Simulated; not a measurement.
# Mn2N6C6Na2, PBE: a self-consistent calculation at fixed positions

Program: an electronic-structure code (development build), plane waves with its own PAW datasets. The cell is strained, with displaced atoms. It was generated, and needn't be a real material.

## Input

Lengths are in Å, energies in eV and positions fractional. Keys for the starting density, mixing and convergence are left out.

```yaml
crystal:
  lattice:
    - [6.672806, 0.098235, 0.091621]
    - [-3.251329, 5.582389, -0.003534]
    - [-3.219154, 1.875413, 6.517539]
  atoms:
    - { symbol: Mn, position: [0.997832, 0.00074, 0.007805] }
    - { symbol: Mn, position: [0.49143, 0.490141, 0.500382] }
    - { symbol: "N", position: [0.420887, 0.315318, 0.288882] }
    - { symbol: "N", position: [0.734698, 0.842008, 0.321242] }
    - { symbol: "N", position: [0.16098, 0.568653, 0.29877] }
    - { symbol: "N", position: [0.564434, 0.692776, 0.707518] }
    - { symbol: "N", position: [0.28364, 0.121261, 0.699684] }
    - { symbol: "N", position: [0.857197, 0.438155, 0.697696] }
    - { symbol: C, position: [0.293411, 0.174792, 0.181357] }
    - { symbol: C, position: [0.817454, 0.930807, 0.169974] }
    - { symbol: C, position: [0.047785, 0.707571, 0.180303] }
    - { symbol: C, position: [0.708617, 0.802271, 0.837924] }
    - { symbol: C, position: [0.157747, 0.042516, 0.811537] }
    - { symbol: C, position: [0.931763, 0.296189, 0.821684] }
    - { symbol: Na, position: [0.186028, 0.81599, 0.581487] }
    - { symbol: Na, position: [0.811752, 0.203899, 0.41949] }
kpoints:
  mp_grid: { grid: [3, 4, 3], shift: [0.0, 0.5, 0.0] }
magnetization:
  spin_polarized: false
scf:
  occupations: { method: fermi_dirac }
  lower_state_search: "off"
hamiltonian:
  pseudopotentials: { kind: paw }
  xc: pbe
basis:
  ecutwfc: 420
```

## Result

- Free energy: -14576.6286 eV per cell, -911.0393 eV per atom (its zero depends on the PAW datasets)
- Energy extrapolated to zero smearing: -14576.4522 eV per cell
- Valence electrons: 102
- k-points at the start of the run: 18
- Spin: not polarised

Electrons near each atom are the smooth valence density's integral over a sphere (radii in Å: Mn 1.40, N 1.02, C 1.06, Na 1.40). The spheres may overlap, only waves up to 11 Å⁻¹ are summed, and the values aren't ionic charges.

| Atom | Electrons |
|---|---|
| Mn 1 | 16.08 |
| Mn 2 | 14.07 |
| N 3 | 5.20 |
| N 4 | 5.14 |
| N 5 | 5.11 |
| N 6 | 5.16 |
| N 7 | 5.25 |
| N 8 | 5.42 |
| C 9 | 4.38 |
| C 10 | 4.37 |
| C 11 | 4.31 |
| C 12 | 4.30 |
| C 13 | 4.41 |
| C 14 | 4.75 |
| Na 15 | 8.30 |
| Na 16 | 8.19 |

Long-wave Fourier components of the smooth valence density, as its integral over the cell times exp(-iG·r), in electrons:

| h k l | d, Å | Re | Im |
|---|---|---|---|
| 0 0 1 | 6.547 | -13.3 | -0.49 |
| 1 0 0 | 5.622 | 9.80 | -0.43 |
| 1 -1 -1 | 5.420 | 6.07 | 2.88 |
| 0 1 0 | 5.391 | 6.73 | 0.46 |
| 1 -1 0 | 4.941 | 25.1 | -1.60 |
| 1 0 -1 | 4.936 | 22.3 | 1.66 |
| 0 1 1 | 4.914 | 22.2 | 1.51 |
| 1 0 1 | 3.809 | 24.1 | 0.62 |
| 1 -1 -2 | 3.682 | 26.8 | 1.79 |
| 0 1 -1 | 3.675 | 25.4 | 0.25 |
| 2 -1 -1 | 3.334 | 23.9 | 3.47 |
| 1 1 0 | 3.313 | 23.7 | 0.11 |
| 0 0 2 | 3.273 | 3.03 | -0.75 |
| 1 -1 1 | 3.252 | 15.0 | -0.75 |

This state isn't known to be the ground state.
